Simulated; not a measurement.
# Ba2S6Ta2, a composed functional: a self-consistent calculation at fixed positions

Program: an electronic-structure code (development build), plane waves with its own PAW datasets. The cell is a slab in vacuum. It was generated, and needn't be a real material.

## Input

Lengths are in Å, energies in eV and positions fractional. Keys for the starting density, mixing and convergence are left out.

```yaml
crystal:
  lattice:
    - [5.689476, 0.0, 0.0]
    - [0.045811, -6.788579, 0.0]
    - [0.0, 0.0, 22.24745754]
  atoms:
    - { symbol: Ba, position: [0.720273, 0.975933, 0.56204136] }
    - { symbol: Ba, position: [0.248027, 0.459043, 0.48589778] }
    - { symbol: S, position: [0.27672, 0.970255, 0.48671914] }
    - { symbol: S, position: [0.776215, 0.200631, 0.44505898] }
    - { symbol: S, position: [0.249443, 0.69616, 0.61793387] }
    - { symbol: S, position: [0.749141, 0.448386, 0.55715175] }
    - { symbol: S, position: [0.252717, 0.176586, 0.6072424] }
    - { symbol: S, position: [0.763329, 0.69991, 0.43574585] }
    - { symbol: Ta, position: [0.014977, 0.98284, 0.38206613] }
    - { symbol: Ta, position: [0.500381, 0.94567, 0.38747348] }
kpoints:
  mp_grid: { grid: [3, 3, 1], shift: [0.5, 0.0, 0.0] }
magnetization:
  spin_polarized: false
scf:
  occupations: { method: fermi_dirac }
  lower_state_search: "off"
hamiltonian:
  pseudopotentials: { kind: paw }
  xc:
    exchange: { pbe: { weight: 1.0, kappa: 0.936, mu: 0.1656 } }
    correlation: { pbe: { weight: 1.0, beta: 0.0854 } }
efield:
  axis: 3
  dipole_correction: true
  amplitude: -0.191
basis:
  ecutwfc: 420
```

## Result

- Free energy: -36812.4655 eV per cell, -3681.2466 eV per atom (its zero depends on the PAW datasets)
- Energy extrapolated to zero smearing: -36812.2214 eV per cell
- Valence electrons: 82
- k-points at the start of the run: 5
- Spin: not polarised

Electrons near each atom are the smooth valence density's integral over a sphere (radii in Å: Ba 1.40, S 1.32, Ta 1.40). The spheres may overlap, only waves up to 11 Å⁻¹ are summed, and the values aren't ionic charges.

| Atom | Electrons |
|---|---|
| Ba 1 | 7.34 |
| Ba 2 | 7.32 |
| S 3 | 5.21 |
| S 4 | 5.30 |
| S 5 | 4.87 |
| S 6 | 5.02 |
| S 7 | 4.94 |
| S 8 | 5.24 |
| Ta 9 | 10.96 |
| Ta 10 | 10.99 |

Long-wave Fourier components of the smooth valence density, as its integral over the cell times exp(-iG·r), in electrons:

| h k l | d, Å | Re | Im |
|---|---|---|---|
| 0 0 1 | 22.247 | -69.3 | -9.00 |
| 0 0 2 | 11.124 | 38.2 | 13.0 |
| 0 0 3 | 7.416 | -4.82 | -10.5 |
| 0 1 0 | 6.789 | 22.2 | 3.62 |
| 0 1 1 | 6.493 | -13.3 | -14.4 |
| 0 1 -1 | 6.493 | -19.5 | 10.3 |
| 0 1 2 | 5.795 | -2.39 | 15.8 |
| 0 1 -2 | 5.795 | 7.22 | -18.9 |
| 1 0 0 | 5.689 | -1.02 | -1.21 |
| 0 0 4 | 5.562 | -16.4 | 3.90 |
| 1 0 1 | 5.512 | 4.90 | -1.11 |
| 1 0 -1 | 5.512 | -2.60 | 1.06 |
| 1 0 2 | 5.065 | -6.21 | 4.00 |
| 1 0 -2 | 5.065 | 3.49 | 0.84 |

This state isn't known to be the ground state.
